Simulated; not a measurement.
# Y2Os4, a composed functional: a self-consistent calculation at fixed positions

Program: an electronic-structure code (development build), plane waves with its own PAW datasets. The cell is a known structure type with other elements put in, then strained and with its atoms displaced. It was generated, and needn't be a real material.

## Input

Lengths are in Å, energies in eV and positions fractional. Keys for the starting density, mixing and convergence are left out.

```yaml
crystal:
  lattice:
    - [0.004502, 3.910082, 3.883195]
    - [3.925703, -0.011688, 3.899385]
    - [3.919444, 3.920013, -0.005429]
  atoms:
    - { symbol: "Y", position: [0.011904, 0.006795, 0.000491], spin: 0.0 }
    - { symbol: "Y", position: [0.252079, 0.239513, 0.251151], spin: 0.0 }
    - { symbol: Os, position: [0.622481, 0.639315, 0.624294], spin: 2.0 }
    - { symbol: Os, position: [0.113549, 0.638289, 0.623112], spin: 2.0 }
    - { symbol: Os, position: [0.639553, 0.591254, 0.141221], spin: 2.0 }
    - { symbol: Os, position: [0.63885, 0.128758, 0.636713], spin: 2.0 }
kpoints:
  mp_grid: { grid: [4, 4, 4], shift: [0, 0, 0] }
magnetization:
  spin_polarized: true
scf:
  occupations: { method: fermi_dirac }
hamiltonian:
  pseudopotentials: { kind: paw }
  xc:
    exchange: pbe
    correlation: pbe
    exx: { coeff: 0.462, omega: 0.257 }
basis:
  ecutwfc: 420
```

## Result

- Free energy: -53255.0041 eV per cell, -8875.8340 eV per atom (its zero depends on the PAW datasets)
- Energy extrapolated to zero smearing: -53254.9577 eV per cell
- Valence electrons: 86
- k-points at the start of the run: 36
- Spin: collinear
- Total spin moment of the cell: about -3.9 μB

Electrons near each atom are the smooth valence density's integral over a sphere (radii in Å: Y 1.40, Os 1.40). The spheres may overlap, only waves up to 11 Å⁻¹ are summed, and the values aren't ionic charges. The spin moments are the program's own, from other spheres that don't overlap.

| Atom | Electrons | Spin moment, μB |
|---|---|---|
| Y 1 | 8.80 | 0.23 |
| Y 2 | 8.80 | 0.24 |
| Os 3 | 14.73 | -1.25 |
| Os 4 | 14.76 | -1.15 |
| Os 5 | 14.75 | -1.15 |
| Os 6 | 14.77 | -1.13 |

Long-wave Fourier components of the smooth valence density, as its integral over the cell times exp(-iG·r), in electrons:

| h k l | d, Å | Re | Im |
|---|---|---|---|
| 0 1 0 | 4.530 | -9.66 | 8.79 |
| 0 0 1 | 4.520 | -10.3 | 9.50 |
| 1 1 1 | 4.512 | -11.0 | -9.84 |
| 1 0 0 | 4.505 | -7.90 | 11.3 |
| 1 0 1 | 3.921 | -0.38 | -0.50 |
| 0 1 1 | 3.920 | -1.93 | -0.75 |
| 1 1 0 | 3.894 | 1.87 | -1.10 |
| 1 -1 0 | 2.773 | 8.96 | -2.92 |
| 1 1 2 | 2.772 | 9.04 | -1.15 |
| 0 1 -1 | 2.771 | 9.60 | -4.41 |
| 1 2 1 | 2.767 | 9.22 | 4.01 |
| 1 0 -1 | 2.759 | 9.23 | -1.00 |
| 2 1 1 | 2.755 | 8.84 | -3.72 |
| 1 -1 1 | 2.367 | 10.3 | -15.1 |

This state isn't known to be the ground state.
